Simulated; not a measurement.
# Cu3P2O8, r2SCAN: a self-consistent calculation at fixed positions

Program: an electronic-structure code (development build), plane waves with its own PAW datasets. The cell matches entry 1200002 of the Crystallography Open Database, at 1.009 times its volume per atom.

## Input

Lengths are in Å, energies in eV and positions fractional. Keys for the starting density, mixing and convergence are left out.

```yaml
crystal:
  lattice:
    - [4.870272, 0.0, 0.0]
    - [1.940519, 4.938245, 0.0]
    - [0.325115, 1.892222, 5.900372]
  atoms:
    - { symbol: Cu, position: [0.0, 0.0, 0.0] }
    - { symbol: Cu, position: [0.29117, 0.24661, 0.30896] }
    - { symbol: Cu, position: [0.70883, 0.75339, 0.69104] }
    - { symbol: P, position: [0.34286, 0.35759, 0.74501] }
    - { symbol: P, position: [0.65714, 0.64241, 0.25499] }
    - { symbol: O, position: [0.8464, 0.3443, 0.3389] }
    - { symbol: O, position: [0.1536, 0.6557, 0.6611] }
    - { symbol: O, position: [0.3324, 0.6515, 0.1695] }
    - { symbol: O, position: [0.6676, 0.3485, 0.8305] }
    - { symbol: O, position: [0.2303, 0.2274, 0.0049] }
    - { symbol: O, position: [0.7697, 0.7726, 0.9951] }
    - { symbol: O, position: [0.3786, 0.1498, 0.6334] }
    - { symbol: O, position: [0.6214, 0.8502, 0.3666] }
kpoints:
  mp_grid: { grid: [4, 4, 3], shift: [0.0, 0.0, 0.0] }
magnetization:
  spin_polarized: false
scf:
  occupations: { method: gaussian, width: 0.132 }
  lower_state_search: "off"
hamiltonian:
  pseudopotentials: { kind: paw }
  xc: r2scan
basis:
  ecutwfc: 500
```

## Result

- Free energy: -25958.4484 eV per cell, -1996.8037 eV per atom (its zero depends on the PAW datasets)
- Energy extrapolated to zero smearing: -25958.4154 eV per cell
- Valence electrons: 115
- k-points at the start of the run: 26
- Spin: not polarised

Electrons near each atom are the smooth valence density's integral over a sphere (radii in Å: Cu 1.40, P 1.39, O 0.95). The spheres may overlap, only waves up to 11 Å⁻¹ are summed, and the values aren't ionic charges.

| Atom | Electrons |
|---|---|
| Cu 1 | 18.86 |
| Cu 2 | 18.77 |
| Cu 3 | 18.77 |
| P 4 | 9.58 |
| P 5 | 9.58 |
| O 6 | 5.97 |
| O 7 | 5.97 |
| O 8 | 5.77 |
| O 9 | 5.77 |
| O 10 | 5.81 |
| O 11 | 5.81 |
| O 12 | 6.08 |
| O 13 | 6.08 |

Long-wave Fourier components of the smooth valence density, as its integral over the cell times exp(-iG·r), in electrons:

| h k l | d, Å | Re | Im |
|---|---|---|---|
| 0 0 1 | 5.900 | 7.80 | 0.00 |
| 0 1 0 | 4.702 | 9.19 | 0.00 |
| 1 0 0 | 4.523 | -0.60 | 0.00 |
| 0 1 1 | 4.388 | -6.56 | 0.00 |
| 1 1 0 | 4.098 | -22.8 | 0.00 |
| 1 1 1 | 3.748 | 20.7 | 0.00 |
| 1 0 -1 | 3.710 | 39.4 | 0.00 |
| 1 0 1 | 3.481 | -1.43 | 0.00 |
| 0 1 -1 | 3.228 | 32.1 | 0.00 |
| 1 1 -1 | 3.081 | 29.0 | 0.00 |
| 0 0 2 | 2.950 | -10.4 | 0.00 |
| 0 1 2 | 2.935 | 45.4 | 0.00 |
| 1 -1 0 | 2.788 | 40.7 | 0.00 |
| 1 -1 -1 | 2.769 | 8.93 | 0.00 |

This state isn't known to be the ground state.
